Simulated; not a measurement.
# Ge4Ca4Au4, a composed functional: a self-consistent calculation at fixed positions

Program: an electronic-structure code (development build), plane waves with its own PAW datasets. The cell is a known structure type with other elements put in, then strained and with its atoms displaced. It was generated, and needn't be a real material.

## Input

Lengths are in Å, energies in eV and positions fractional. Keys for the starting density, mixing and convergence are left out.

```yaml
crystal:
  lattice:
    - [7.263762, -0.009841, 0.029684]
    - [-0.006124, 4.457879, 0.022862]
    - [0.033753, 0.041773, 8.190098]
  atoms:
    - { symbol: Ge, position: [0.160253, 0.212261, 0.07923] }
    - { symbol: Ge, position: [0.331478, 0.790685, 0.567527] }
    - { symbol: Ge, position: [0.677755, 0.286609, 0.443342] }
    - { symbol: Ge, position: [0.816251, 0.789516, 0.934968] }
    - { symbol: Ca, position: [0.027962, 0.252537, 0.665181] }
    - { symbol: Ca, position: [0.538115, 0.724892, 0.211533] }
    - { symbol: Ca, position: [0.519657, 0.236837, 0.823574] }
    - { symbol: Ca, position: [0.037507, 0.753165, 0.304896] }
    - { symbol: Au, position: [0.287181, 0.23911, 0.374967] }
    - { symbol: Au, position: [0.240174, 0.747603, 0.875606] }
    - { symbol: Au, position: [0.762936, 0.305467, 0.107717] }
    - { symbol: Au, position: [0.685005, 0.750039, 0.62281] }
kpoints:
  mp_grid: { grid: [3, 4, 3], shift: [0.0, 0.5, 0.0] }
magnetization:
  spin_polarized: false
scf:
  occupations: { method: fermi_dirac }
  lower_state_search: "off"
hamiltonian:
  pseudopotentials: { kind: paw }
  xc: { exchange: { rpbe: 0.71, b88: 0.29 }, correlation: vwn5 }
basis:
  ecutwfc: 420
```

## Result

- Free energy: -77789.9585 eV per cell, -6482.4965 eV per atom (its zero depends on the PAW datasets)
- Energy extrapolated to zero smearing: -77789.8734 eV per cell
- Valence electrons: 172
- k-points at the start of the run: 18
- Spin: not polarised

Electrons near each atom are the smooth valence density's integral over a sphere (radii in Å: Ge 1.40, Ca 1.40, Au 1.40). The spheres may overlap, only waves up to 11 Å⁻¹ are summed, and the values aren't ionic charges.

| Atom | Electrons |
|---|---|
| Ge 1 | 12.88 |
| Ge 2 | 13.04 |
| Ge 3 | 12.94 |
| Ge 4 | 12.91 |
| Ca 5 | 8.43 |
| Ca 6 | 8.57 |
| Ca 7 | 8.51 |
| Ca 8 | 8.52 |
| Au 9 | 18.03 |
| Au 10 | 17.92 |
| Au 11 | 18.01 |
| Au 12 | 18.00 |

Long-wave Fourier components of the smooth valence density, as its integral over the cell times exp(-iG·r), in electrons:

| h k l | d, Å | Re | Im |
|---|---|---|---|
| 0 0 1 | 8.190 | -0.94 | -0.44 |
| 1 0 0 | 7.264 | -8.42 | -0.16 |
| 1 0 1 | 5.457 | 17.1 | 0.60 |
| 1 0 -1 | 5.412 | 18.6 | 8.28 |
| 0 1 0 | 4.458 | 0.96 | 0.79 |
| 0 0 2 | 4.095 | 14.3 | -1.28 |
| 0 1 1 | 3.932 | -31.2 | 5.44 |
| 0 1 -1 | 3.898 | 31.1 | -5.43 |
| 1 -1 0 | 3.804 | 1.66 | -5.73 |
| 1 1 0 | 3.795 | 2.54 | -14.3 |
| 2 0 0 | 3.632 | -48.6 | -14.2 |
| 1 0 2 | 3.580 | 25.0 | 3.35 |
| 1 0 -2 | 3.554 | -23.5 | 8.39 |
| 1 1 1 | 3.460 | 4.00 | 5.25 |

This state isn't known to be the ground state.
